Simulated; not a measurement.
# Hg6Si2O7, r2SCAN: a self-consistent calculation at fixed positions

Program: an electronic-structure code (development build), plane waves with its own PAW datasets. The cell is a slab in vacuum. It was generated, and needn't be a real material.

## Input

Lengths are in Å, energies in eV and positions fractional. Keys for the starting density, mixing and convergence are left out.

```yaml
crystal:
  lattice:
    - [6.876126, 0.0, 0.0]
    - [2.729831, -6.565453, 0.0]
    - [0.0, 0.0, 21.74475961]
  atoms:
    - { symbol: Hg, position: [0.214923, 0.231963, 0.52238729] }
    - { symbol: Hg, position: [0.002359, 0.017404, 0.55417776] }
    - { symbol: Hg, position: [0.892195, 0.376604, 0.39224002] }
    - { symbol: Hg, position: [0.665928, 0.187309, 0.43146875] }
    - { symbol: Hg, position: [0.175192, 0.681659, 0.43007632] }
    - { symbol: Hg, position: [0.367634, 0.890959, 0.39089878] }
    - { symbol: Si, position: [0.727279, 0.759283, 0.50850647] }
    - { symbol: Si, position: [0.460569, 0.49908, 0.56440173] }
    - { symbol: O, position: [0.383332, 0.408051, 0.51080671] }
    - { symbol: O, position: [0.808086, 0.857038, 0.56654157] }
    - { symbol: O, position: [0.283164, 0.670181, 0.60910122] }
    - { symbol: O, position: [0.58243, 0.925267, 0.47198838] }
    - { symbol: O, position: [0.908011, 0.595564, 0.46980246] }
    - { symbol: O, position: [0.620193, 0.334897, 0.60841183] }
    - { symbol: O, position: [0.605335, 0.627561, 0.53765115] }
kpoints:
  mp_grid: { grid: [3, 3, 1], shift: [0.5, 0.5, 0.0] }
magnetization:
  spin_polarized: false
scf:
  occupations: { method: fermi_dirac }
  lower_state_search: "off"
hamiltonian:
  pseudopotentials: { kind: paw }
  xc: r2scan
efield:
  axis: 3
  dipole_correction: true
basis:
  ecutwfc: 500
```

## Result

- Free energy: -88219.1163 eV per cell, -5881.2744 eV per atom (its zero depends on the PAW datasets)
- Energy extrapolated to zero smearing: -88218.9621 eV per cell
- Valence electrons: 170
- k-points at the start of the run: 5
- Spin: not polarised

Electrons near each atom are the smooth valence density's integral over a sphere (radii in Å: Hg 1.40, Si 1.40, O 0.95). The spheres may overlap, only waves up to 11 Å⁻¹ are summed, and the values aren't ionic charges.

| Atom | Electrons |
|---|---|
| Hg 1 | 18.65 |
| Hg 2 | 18.55 |
| Hg 3 | 18.53 |
| Hg 4 | 18.51 |
| Hg 5 | 18.54 |
| Hg 6 | 18.56 |
| Si 7 | 8.44 |
| Si 8 | 7.55 |
| O 9 | 5.92 |
| O 10 | 5.75 |
| O 11 | 5.57 |
| O 12 | 5.94 |
| O 13 | 5.82 |
| O 14 | 5.64 |
| O 15 | 5.95 |

Long-wave Fourier components of the smooth valence density, as its integral over the cell times exp(-iG·r), in electrons:

| h k l | d, Å | Re | Im |
|---|---|---|---|
| 0 0 1 | 21.745 | -150 | -20.6 |
| 0 0 2 | 10.872 | 100 | 31.1 |
| 0 0 3 | 7.248 | -39.3 | -26.7 |
| 0 1 0 | 6.566 | 7.07 | -6.81 |
| 1 0 0 | 6.349 | 7.20 | -8.47 |
| 0 1 1 | 6.285 | -6.45 | 8.06 |
| 0 1 -1 | 6.285 | -7.69 | 5.78 |
| 1 0 1 | 6.095 | -6.88 | 8.37 |
| 1 0 -1 | 6.095 | -7.44 | 7.28 |
| 1 1 0 | 5.814 | 17.9 | -6.41 |
| 0 1 2 | 5.620 | 5.10 | -10.8 |
| 0 1 -2 | 5.620 | 8.48 | -3.70 |
| 1 1 1 | 5.617 | -25.2 | 7.10 |
| 1 1 -1 | 5.617 | -1.41 | -2.90 |

This state isn't known to be the ground state.
